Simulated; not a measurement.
# Ba2CrCd2As4, r2SCAN with spin-orbit coupling: a self-consistent calculation at fixed positions

Program: an electronic-structure code (development build), plane waves with its own PAW datasets. The cell is a crystal's, with a point defect. It was generated, and needn't be a real material.

## Input

Lengths are in Å, energies in eV and positions fractional. Keys for the starting density, mixing and convergence are left out.

```yaml
crystal:
  lattice:
    - [0.003441, 4.48655, 0.005334]
    - [8.315572, -2.236893, -0.0144]
    - [2.708473, -0.005751, -6.581693]
  atoms:
    - { symbol: Ba, position: [0.09651, 0.293233, 0.421158] }
    - { symbol: Ba, position: [0.815393, 0.703651, 0.582571] }
    - { symbol: Cr, position: [0.999071, 0.986451, 0.003164] }
    - { symbol: Cd, position: [0.359907, 0.665717, 0.941512] }
    - { symbol: Cd, position: [0.660602, 0.333759, 0.042071] }
    - { symbol: As, position: [0.177255, 0.39655, 0.801003] }
    - { symbol: As, position: [0.813555, 0.575406, 0.172434] }
    - { symbol: As, position: [0.517682, 0.991445, 0.674564] }
    - { symbol: As, position: [0.491113, 0.019178, 0.326882] }
kpoints:
  mp_grid: { grid: [4, 3, 3], shift: [0.5, 0.5, 0.5] }
magnetization:
  noncollinear: true
  spin_orbit: true
scf:
  occupations: { method: gaussian, width: 0.04 }
hamiltonian:
  pseudopotentials: { kind: paw_fr }
  xc: r2scan
basis:
  ecutwfc: 500
```

## Result

- Free energy: -51251.3898 eV per cell, -5694.5989 eV per atom (its zero depends on the PAW datasets)
- Energy extrapolated to zero smearing: -51251.3898 eV per cell
- Valence electrons: 134
- k-points at the start of the run: 18
- Spin: spinor wavefunctions, with every site's spin moment under 0.01 μB

Electrons near each atom are the smooth valence density's integral over a sphere (radii in Å: Ba 1.40, Cr 1.40, Cd 1.40, As 1.40). The spheres may overlap, only waves up to 11 Å⁻¹ are summed, and the values aren't ionic charges.

| Atom | Electrons |
|---|---|
| Ba 1 | 7.42 |
| Ba 2 | 7.38 |
| Cr 3 | 12.54 |
| Cd 4 | 18.83 |
| Cd 5 | 18.88 |
| As 6 | 14.11 |
| As 7 | 14.20 |
| As 8 | 14.10 |
| As 9 | 14.10 |

Long-wave Fourier components of the smooth valence density, as its integral over the cell times exp(-iG·r), in electrons:

| h k l | d, Å | Re | Im |
|---|---|---|---|
| 0 1 0 | 7.687 | -6.19 | -2.02 |
| 0 0 1 | 6.578 | 31.9 | 2.64 |
| 0 1 1 | 6.333 | -28.1 | 0.68 |
| 1 0 0 | 4.310 | -14.9 | 4.20 |
| 1 -1 0 | 4.304 | -16.5 | 1.36 |
| 0 1 -1 | 4.259 | -17.2 | 1.89 |
| 0 2 1 | 4.062 | -14.6 | -1.67 |
| 0 2 0 | 3.844 | 19.6 | 1.86 |
| 1 -1 -1 | 3.797 | 35.2 | -5.76 |
| 1 0 1 | 3.792 | 24.4 | -0.10 |
| 0 1 2 | 3.554 | -1.28 | 3.49 |
| 1 0 -1 | 3.443 | -18.1 | 3.14 |
| 1 -1 1 | 3.434 | -22.6 | -1.36 |
| 1 1 0 | 3.380 | -8.35 | -3.90 |

A later search on this cell and these settings reached a state 392 meV per atom lower, so the state above isn't the ground state.
